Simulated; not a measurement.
# CdBr6K2, a composed functional: a self-consistent calculation at fixed positions

Program: an electronic-structure code (development build), plane waves with its own PAW datasets. The cell is a known structure type with other elements put in, at an estimated volume. It was generated, and needn't be a real material.

## Input

Lengths are in Å, energies in eV and positions fractional. Keys for the starting density, mixing and convergence are left out.

```yaml
crystal:
  lattice:
    - [0.0, 5.257773, 5.257773]
    - [5.257773, 0.0, 5.257773]
    - [5.257773, 5.257773, 0.0]
  atoms:
    - { symbol: Cd, position: [0.0, 0.0, 0.0] }
    - { symbol: Br, position: [0.761, 0.239, 0.239] }
    - { symbol: Br, position: [0.239, 0.761, 0.239] }
    - { symbol: Br, position: [0.239, 0.761, 0.761] }
    - { symbol: Br, position: [0.761, 0.239, 0.761] }
    - { symbol: Br, position: [0.239, 0.239, 0.761] }
    - { symbol: Br, position: [0.761, 0.761, 0.239] }
    - { symbol: K, position: [0.25, 0.25, 0.25] }
    - { symbol: K, position: [0.75, 0.75, 0.75] }
kpoints:
  mp_grid: { grid: [3, 3, 3], shift: [0.0, 0.0, 0.0] }
magnetization:
  spin_polarized: false
scf:
  occupations: { method: cold, width: 0.0168 }
  lower_state_search: "off"
hamiltonian:
  pseudopotentials: { kind: paw }
  xc: { exchange: r2scan, correlation: pbe }
basis:
  ecutwfc: 500
```

## Result

- Free energy: -28116.6710 eV per cell, -3124.0746 eV per atom (its zero depends on the PAW datasets)
- Energy extrapolated to zero smearing: -28116.6696 eV per cell
- Valence electrons: 80
- k-points at the start of the run: 4
- Spin: not polarised

Electrons near each atom are the smooth valence density's integral over a sphere (radii in Å: Cd 1.40, Br 1.40, K 1.40). The spheres may overlap, only waves up to 11 Å⁻¹ are summed, and the values aren't ionic charges.

| Atom | Electrons |
|---|---|
| Cd 1 | 19.01 |
| Br 2 | 6.09 |
| Br 3 | 6.09 |
| Br 4 | 6.09 |
| Br 5 | 6.09 |
| Br 6 | 6.09 |
| Br 7 | 6.09 |
| K 8 | 7.78 |
| K 9 | 7.78 |

Long-wave Fourier components of the smooth valence density, as its integral over the cell times exp(-iG·r), in electrons:

| h k l | d, Å | Re | Im |
|---|---|---|---|
| 0 0 1 | 6.071 | 20.1 | 0.00 |
| 0 1 0 | 6.071 | 20.1 | 0.00 |
| 1 0 0 | 6.071 | 20.1 | 0.00 |
| 1 1 1 | 6.071 | 20.1 | 0.00 |
| 0 1 1 | 5.258 | 13.7 | 0.00 |
| 1 0 1 | 5.258 | 13.7 | 0.00 |
| 1 1 0 | 5.258 | 13.7 | 0.00 |
| 0 1 -1 | 3.718 | 19.0 | 0.00 |
| 1 0 -1 | 3.718 | 19.0 | 0.00 |
| 1 1 2 | 3.718 | 19.0 | 0.00 |
| 1 2 1 | 3.718 | 19.0 | 0.00 |
| 1 -1 0 | 3.718 | 19.0 | 0.00 |
| 2 1 1 | 3.718 | 19.0 | 0.00 |
| 0 1 2 | 3.171 | 13.4 | 0.00 |

This state isn't known to be the ground state.
